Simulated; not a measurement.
# Mn8, a composed functional: a self-consistent calculation at fixed positions

Program: an electronic-structure code (development build), plane waves with its own PAW datasets. The cell is strained, with displaced atoms. It was generated, and needn't be a real material.

## Input

Lengths are in Å, energies in eV and positions fractional. Keys for the starting density, mixing and convergence are left out.

```yaml
crystal:
  lattice:
    - [0.001356, 3.867569, 3.801265]
    - [3.916292, -0.020655, 3.823276]
    - [3.878896, -0.01403, -3.78588]
  atoms:
    - { symbol: Mn, position: [0.043556, 0.011035, 0.010169] }
    - { symbol: Mn, position: [0.938744, 0.520447, 0.988671] }
    - { symbol: Mn, position: [0.580294, 0.970402, 0.008448] }
    - { symbol: Mn, position: [0.986642, 0.986219, 0.520305] }
    - { symbol: Mn, position: [0.482743, 0.500286, 0.960371] }
    - { symbol: Mn, position: [0.019726, 0.537807, 0.53788] }
    - { symbol: Mn, position: [0.471142, 0.994358, 0.501644] }
    - { symbol: Mn, position: [0.500414, 0.512093, 0.530391] }
kpoints:
  mp_grid: { grid: [5, 4, 4], shift: [0.5, 0.0, 0.5] }
magnetization:
  spin_polarized: false
scf:
  occupations: { method: fermi_dirac, width: 0.0236 }
  lower_state_search: "off"
hamiltonian:
  pseudopotentials: { kind: paw }
  xc: { exchange: r2scan, correlation: pbe }
basis:
  ecutwfc: 500
```

## Result

- Free energy: -31216.5523 eV per cell, -3902.0690 eV per atom (its zero depends on the PAW datasets)
- Energy extrapolated to zero smearing: -31216.5392 eV per cell
- Valence electrons: 120
- k-points at the start of the run: 40
- Spin: not polarised

Electrons near each atom are the smooth valence density's integral over a sphere (radii in Å: Mn 1.40). The spheres may overlap, only waves up to 11 Å⁻¹ are summed, and the values aren't ionic charges.

| Atom | Electrons |
|---|---|
| Mn 1 | 14.45 |
| Mn 2 | 14.60 |
| Mn 3 | 14.53 |
| Mn 4 | 14.51 |
| Mn 5 | 14.61 |
| Mn 6 | 14.57 |
| Mn 7 | 14.48 |
| Mn 8 | 14.52 |

Long-wave Fourier components of the smooth valence density, as its integral over the cell times exp(-iG·r), in electrons:

| h k l | d, Å | Re | Im |
|---|---|---|---|
| 0 1 0 | 4.484 | 0.18 | 8.57 |
| 1 1 0 | 4.452 | 1.12 | 0.74 |
| 1 0 -1 | 4.450 | 0.40 | 9.20 |
| 0 0 1 | 4.429 | 0.21 | 9.61 |
| 0 1 1 | 3.897 | -1.57 | -10.7 |
| 1 0 0 | 3.871 | 0.30 | 3.15 |
| 1 1 -1 | 3.804 | 0.23 | -7.65 |
| 1 -1 -1 | 2.759 | 2.41 | 0.02 |
| 1 2 0 | 2.736 | -2.39 | -6.38 |
| 1 1 1 | 2.734 | -1.77 | -1.39 |
| 0 1 -1 | 2.716 | 0.40 | 5.23 |
| 2 1 -1 | 2.711 | -1.51 | -25.7 |
| 1 0 -2 | 2.709 | 0.87 | 9.46 |
| 0 2 1 | 2.356 | 1.64 | 9.22 |

This state isn't known to be the ground state.
